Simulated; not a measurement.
# O8TaCs3, PBE with spin-orbit coupling: a self-consistent calculation at fixed positions

Program: an electronic-structure code (development build), plane waves with its own PAW datasets. The cell is a known structure type with other elements put in, at an estimated volume. It was generated, and needn't be a real material.

## Input

Lengths are in Å, energies in eV and positions fractional. Keys for the starting density, mixing and convergence are left out.

```yaml
crystal:
  lattice:
    - [-3.604207, 3.604207, 4.119823]
    - [3.604207, -3.604207, 4.119823]
    - [3.604207, 3.604207, -4.119823]
  atoms:
    - { symbol: O, position: [0.339, 0.339, 0.272] }
    - { symbol: O, position: [0.661, 0.933, 0.0] }
    - { symbol: O, position: [0.067, 0.067, 0.728] }
    - { symbol: O, position: [0.933, 0.661, 0.0] }
    - { symbol: Ta, position: [0.0, 0.0, 0.0] }
    - { symbol: Cs, position: [0.5, 0.5, 0.0] }
    - { symbol: O, position: [0.272, 0.272, 0.428] }
    - { symbol: O, position: [0.728, 0.156, 0.0] }
    - { symbol: O, position: [0.844, 0.844, 0.572] }
    - { symbol: O, position: [0.156, 0.728, 0.0] }
    - { symbol: Cs, position: [0.75, 0.25, 0.5] }
    - { symbol: Cs, position: [0.25, 0.75, 0.5] }
kpoints:
  mp_grid: { grid: [4, 4, 4], shift: [0.0, 0.0, 0.0] }
magnetization:
  noncollinear: true
  spin_orbit: true
scf:
  occupations: { method: fermi_dirac }
hamiltonian:
  pseudopotentials: { kind: paw_fr }
  xc: pbe
basis:
  ecutwfc: 420
```

## Result

- Free energy: -31514.1709 eV per cell, -2626.1809 eV per atom (its zero depends on the PAW datasets)
- Energy extrapolated to zero smearing: -31514.1709 eV per cell
- Valence electrons: 88
- k-points at the start of the run: 13
- Spin: spinor wavefunctions, with every site's spin moment under 0.01 μB

Electrons near each atom are the smooth valence density's integral over a sphere (radii in Å: O 0.95, Ta 1.40, Cs 1.40). The spheres may overlap, only waves up to 11 Å⁻¹ are summed, and the values aren't ionic charges.

| Atom | Electrons |
|---|---|
| O 1 | 5.72 |
| O 2 | 5.72 |
| O 3 | 5.72 |
| O 4 | 5.72 |
| Ta 5 | 11.05 |
| Cs 6 | 6.74 |
| O 7 | 5.68 |
| O 8 | 5.68 |
| O 9 | 5.68 |
| O 10 | 5.68 |
| Cs 11 | 6.75 |
| Cs 12 | 6.75 |

Long-wave Fourier components of the smooth valence density, as its integral over the cell times exp(-iG·r), in electrons:

| h k l | d, Å | Re | Im |
|---|---|---|---|
| 0 1 0 | 5.425 | 12.5 | 0.00 |
| 0 1 -1 | 5.425 | 12.5 | 0.00 |
| 1 0 0 | 5.425 | 12.5 | 0.00 |
| 1 0 -1 | 5.425 | 12.5 | 0.00 |
| 0 0 1 | 5.097 | 14.1 | 0.00 |
| 1 -1 0 | 5.097 | 14.1 | 0.00 |
| 1 1 -1 | 4.120 | 1.83 | 0.00 |
| 0 2 -1 | 3.204 | 11.1 | -17.1 |
| 1 1 0 | 3.204 | 11.1 | 17.1 |
| 1 1 -2 | 3.204 | 11.1 | 17.1 |
| 2 0 -1 | 3.204 | 11.1 | -17.1 |
| 0 1 1 | 3.002 | -0.29 | 15.1 |
| 0 1 -2 | 3.002 | -0.29 | 15.1 |
| 1 0 1 | 3.002 | -0.29 | 15.1 |

This state isn't known to be the ground state.
